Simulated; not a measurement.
# CdBi2Pt4Br, r2SCAN: a self-consistent calculation at fixed positions

Program: an electronic-structure code (development build), plane waves with its own PAW datasets. The cell is a known structure type with other elements put in, at an estimated volume. It was generated, and needn't be a real material.

## Input

Lengths are in Å, energies in eV and positions fractional. Keys for the starting density, mixing and convergence are left out.

```yaml
crystal:
  lattice:
    - [4.126137, 0.0, 0.0]
    - [0.0, 4.126137, 0.0]
    - [0.0, 0.0, 9.685259]
  atoms:
    - { symbol: Cd, position: [0.0, 0.0, 0.0] }
    - { symbol: Bi, position: [0.5, 0.5, 0.7242] }
    - { symbol: Bi, position: [0.5, 0.5, 0.2758] }
    - { symbol: Pt, position: [0.5, 0.0, 0.839] }
    - { symbol: Pt, position: [0.0, 0.5, 0.839] }
    - { symbol: Pt, position: [0.5, 0.0, 0.161] }
    - { symbol: Pt, position: [0.0, 0.5, 0.161] }
    - { symbol: Br, position: [0.0, 0.0, 0.5] }
kpoints:
  mp_grid: { grid: [4, 4, 2], shift: [0.5, 0.5, 0.5] }
magnetization:
  spin_polarized: false
scf:
  occupations: { method: gaussian, width: 0.0114 }
  lower_state_search: "off"
hamiltonian:
  pseudopotentials: { kind: paw }
  xc: r2scan
basis:
  ecutwfc: 500
```

## Result

- Free energy: -86023.4518 eV per cell, -10752.9315 eV per atom (its zero depends on the PAW datasets)
- Energy extrapolated to zero smearing: -86023.4518 eV per cell
- Valence electrons: 129
- k-points at the start of the run: 3
- Spin: not polarised

Electrons near each atom are the smooth valence density's integral over a sphere (radii in Å: Cd 1.40, Bi 1.40, Pt 1.40, Br 1.40). The spheres may overlap, only waves up to 11 Å⁻¹ are summed, and the values aren't ionic charges.

| Atom | Electrons |
|---|---|
| Cd 1 | 19.42 |
| Bi 2 | 13.71 |
| Bi 3 | 13.71 |
| Pt 4 | 17.54 |
| Pt 5 | 17.54 |
| Pt 6 | 17.54 |
| Pt 7 | 17.54 |
| Br 8 | 6.06 |

Long-wave Fourier components of the smooth valence density, as its integral over the cell times exp(-iG·r), in electrons:

| h k l | d, Å | Re | Im |
|---|---|---|---|
| 0 0 1 | 9.685 | 44.3 | 0.00 |
| 0 0 2 | 4.843 | -25.1 | 0.00 |
| 0 1 0 | 4.126 | -0.13 | 0.00 |
| 1 0 0 | 4.126 | -0.13 | 0.00 |
| 0 1 1 | 3.796 | 14.3 | 0.00 |
| 0 1 -1 | 3.796 | 14.3 | 0.00 |
| 1 0 1 | 3.796 | 14.3 | 0.00 |
| 1 0 -1 | 3.796 | 14.3 | 0.00 |
| 0 0 3 | 3.228 | -27.5 | 0.00 |
| 0 1 2 | 3.141 | 32.6 | 0.00 |
| 0 1 -2 | 3.141 | 32.6 | 0.00 |
| 1 0 2 | 3.141 | 32.6 | 0.00 |
| 1 0 -2 | 3.141 | 32.6 | 0.00 |
| 1 1 0 | 2.918 | -11.3 | 0.00 |

This state isn't known to be the ground state.
